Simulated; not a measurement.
# Ba4Au4, RPBE: a self-consistent calculation at fixed positions

Program: an electronic-structure code (development build), plane waves with its own PAW datasets. The cell matches entry 1510584 of the Crystallography Open Database, at 1.050 times its volume per atom.

## Input

Lengths are in Å, energies in eV and positions fractional. Keys for the starting density, mixing and convergence are left out.

```yaml
crystal:
  lattice:
    - [8.46693462, 0.0, 0.0]
    - [0.0, 5.01135613, 0.0]
    - [0.0, 0.0, 6.49710954]
  atoms:
    - { symbol: Ba, position: [0.18376, 0.25, 0.63762] }
    - { symbol: Ba, position: [0.31624, 0.75, 0.13762] }
    - { symbol: Ba, position: [0.68376, 0.25, 0.86238] }
    - { symbol: Ba, position: [0.81624, 0.75, 0.36238] }
    - { symbol: Au, position: [0.03735, 0.25, 0.13383] }
    - { symbol: Au, position: [0.46265, 0.75, 0.63383] }
    - { symbol: Au, position: [0.53735, 0.25, 0.36617] }
    - { symbol: Au, position: [0.96265, 0.75, 0.86617] }
kpoints:
  mp_grid: { grid: [2, 4, 3], shift: [0.5, 0.0, 0.0] }
magnetization:
  spin_polarized: false
scf:
  occupations: { method: methfessel_paxton, width: 0.0578 }
  lower_state_search: "off"
hamiltonian:
  pseudopotentials: { kind: paw }
  xc: rpbe
basis:
  ecutwfc: 420
```

## Result

- Free energy: -76496.7284 eV per cell, -9562.0911 eV per atom (its zero depends on the PAW datasets)
- Energy extrapolated to zero smearing: -76496.7280 eV per cell
- Valence electrons: 116
- k-points at the start of the run: 6
- Spin: not polarised

Electrons near each atom are the smooth valence density's integral over a sphere (radii in Å: Ba 1.40, Au 1.40). The spheres may overlap, only waves up to 11 Å⁻¹ are summed, and the values aren't ionic charges.

| Atom | Electrons |
|---|---|
| Ba 1 | 7.36 |
| Ba 2 | 7.36 |
| Ba 3 | 7.36 |
| Ba 4 | 7.36 |
| Au 5 | 17.79 |
| Au 6 | 17.79 |
| Au 7 | 17.79 |
| Au 8 | 17.79 |

Long-wave Fourier components of the smooth valence density, as its integral over the cell times exp(-iG·r), in electrons:

| h k l | d, Å | Re | Im |
|---|---|---|---|
| 1 0 1 | 5.154 | 34.8 | 0.00 |
| 1 0 -1 | 5.154 | 34.8 | 0.00 |
| 2 0 0 | 4.234 | 38.1 | 0.00 |
| 0 1 1 | 3.968 | -27.3 | 0.00 |
| 0 1 -1 | 3.968 | 27.3 | 0.00 |
| 1 1 1 | 3.593 | 2.36 | 0.00 |
| 1 1 -1 | 3.593 | 2.36 | 0.00 |
| 1 -1 1 | 3.593 | -2.36 | 0.00 |
| 1 -1 -1 | 3.593 | -2.36 | 0.00 |
| 2 0 1 | 3.547 | -8.02 | 0.00 |
| 2 0 -1 | 3.547 | 8.02 | 0.00 |
| 0 0 2 | 3.249 | -8.26 | 0.00 |
| 2 1 0 | 3.234 | -34.1 | 0.00 |
| 2 -1 0 | 3.234 | 34.1 | 0.00 |

This state isn't known to be the ground state.
